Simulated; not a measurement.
# Os2Se2, a composed functional: a self-consistent calculation at fixed positions

Program: an electronic-structure code (development build), plane waves with its own PAW datasets. The cell is a known structure type with other elements put in, at an estimated volume. It was generated, and needn't be a real material.

## Input

Lengths are in Å, energies in eV and positions fractional. Keys for the starting density, mixing and convergence are left out.

```yaml
crystal:
  lattice:
    - [3.02871, 0.0, 0.0]
    - [0.0, 3.928204, 0.0]
    - [0.0, 0.0, 6.677562]
  atoms:
    - { symbol: Os, position: [0.25, 0.75, 0.4527] }
    - { symbol: Os, position: [0.75, 0.25, 0.5473] }
    - { symbol: Se, position: [0.25, 0.25, 0.2213] }
    - { symbol: Se, position: [0.75, 0.75, 0.7787] }
kpoints:
  mp_grid: { grid: [6, 5, 3], shift: [0.5, 0.5, 0.5] }
magnetization:
  spin_polarized: false
scf:
  occupations: { method: methfessel_paxton, width: 0.1322 }
  lower_state_search: "off"
hamiltonian:
  pseudopotentials: { kind: paw }
  xc: { exchange: { rpbe: 0.52, rpw86: 0.48 }, correlation: lyp }
basis:
  ecutwfc: 420
```

## Result

- Free energy: -33801.5005 eV per cell, -8450.3751 eV per atom (its zero depends on the PAW datasets)
- Energy extrapolated to zero smearing: -33801.5012 eV per cell
- Valence electrons: 64
- k-points at the start of the run: 18
- Spin: not polarised

Electrons near each atom are the smooth valence density's integral over a sphere (radii in Å: Os 1.40, Se 1.40). The spheres may overlap, only waves up to 11 Å⁻¹ are summed, and the values aren't ionic charges.

| Atom | Electrons |
|---|---|
| Os 1 | 15.25 |
| Os 2 | 15.25 |
| Se 3 | 15.17 |
| Se 4 | 15.17 |

Long-wave Fourier components of the smooth valence density, as its integral over the cell times exp(-iG·r), in electrons:

| h k l | d, Å | Re | Im |
|---|---|---|---|
| 0 0 1 | 6.678 | -21.7 | 0.00 |
| 0 1 1 | 3.386 | -16.9 | 0.00 |
| 0 1 -1 | 3.386 | 16.9 | 0.00 |
| 0 0 2 | 3.339 | -5.01 | 0.00 |
| 1 0 1 | 2.758 | -25.0 | 0.00 |
| 1 0 -1 | 2.758 | 25.0 | 0.00 |
| 0 1 2 | 2.544 | -15.2 | 0.00 |
| 0 1 -2 | 2.544 | 15.2 | 0.00 |
| 1 1 0 | 2.399 | -4.62 | 0.00 |
| 1 -1 0 | 2.399 | 4.62 | 0.00 |
| 1 1 1 | 2.257 | -15.2 | 0.00 |
| 1 1 -1 | 2.257 | -15.2 | 0.00 |
| 1 -1 1 | 2.257 | 15.2 | 0.00 |
| 1 -1 -1 | 2.257 | 15.2 | 0.00 |

This state isn't known to be the ground state.
